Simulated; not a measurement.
# ZrSn3, PBE with spin-orbit coupling: a self-consistent calculation at fixed positions

Program: an electronic-structure code (development build), plane waves with its own PAW datasets. The cell is a known structure type with other elements put in, then strained and with its atoms displaced. It was generated, and needn't be a real material.

## Input

Lengths are in Å, energies in eV and positions fractional. Keys for the starting density, mixing and convergence are left out.

```yaml
crystal:
  lattice:
    - [4.467036, -0.025154, 0.035942]
    - [-0.025154, 4.403368, -0.046132]
    - [0.035942, -0.046132, 4.470333]
  atoms:
    - { symbol: Zr, position: [0.956296, 0.959673, 0.016651] }
    - { symbol: Sn, position: [0.029686, 0.471374, 0.504253] }
    - { symbol: Sn, position: [0.456112, 0.056333, 0.558958] }
    - { symbol: Sn, position: [0.547213, 0.491405, 0.944454] }
kpoints:
  mp_grid: { grid: [4, 4, 4], shift: [0.0, 0.5, 0.0] }
magnetization:
  noncollinear: true
  spin_orbit: true
scf:
  occupations: { method: fermi_dirac }
hamiltonian:
  pseudopotentials: { kind: paw_fr }
  xc: pbe
basis:
  ecutwfc: 420
```

## Result

- Free energy: -22262.4714 eV per cell, -5565.6179 eV per atom (its zero depends on the PAW datasets)
- Energy extrapolated to zero smearing: -22262.4211 eV per cell
- Valence electrons: 54
- k-points at the start of the run: 32
- Spin: spinor wavefunctions, with every site's spin moment under 0.01 μB

Electrons near each atom are the smooth valence density's integral over a sphere (radii in Å: Zr 1.40, Sn 1.40). The spheres may overlap, only waves up to 11 Å⁻¹ are summed, and the values aren't ionic charges.

| Atom | Electrons |
|---|---|
| Zr 1 | 10.07 |
| Sn 2 | 12.44 |
| Sn 3 | 12.53 |
| Sn 4 | 12.52 |

Long-wave Fourier components of the smooth valence density, as its integral over the cell times exp(-iG·r), in electrons:

| h k l | d, Å | Re | Im |
|---|---|---|---|
| 0 0 1 | 4.469 | -2.18 | 6.90 |
| 1 0 0 | 4.466 | -1.87 | 0.57 |
| 0 1 0 | 4.402 | -2.96 | -3.99 |
| 1 0 1 | 3.185 | -2.20 | 1.69 |
| 0 1 -1 | 3.169 | -2.52 | 6.28 |
| 1 -1 0 | 3.153 | -0.62 | -4.75 |
| 1 0 -1 | 3.134 | -2.64 | 13.9 |
| 1 1 0 | 3.118 | -3.43 | 1.82 |
| 0 1 1 | 3.104 | 0.28 | 4.51 |
| 1 -1 1 | 2.608 | 25.5 | -1.29 |
| 1 1 -1 | 2.562 | 23.4 | 1.06 |
| 1 1 1 | 2.553 | 24.5 | -0.55 |
| 1 -1 -1 | 2.545 | 20.3 | -0.38 |
| 0 0 2 | 2.235 | 18.8 | -1.30 |

This state isn't known to be the ground state.
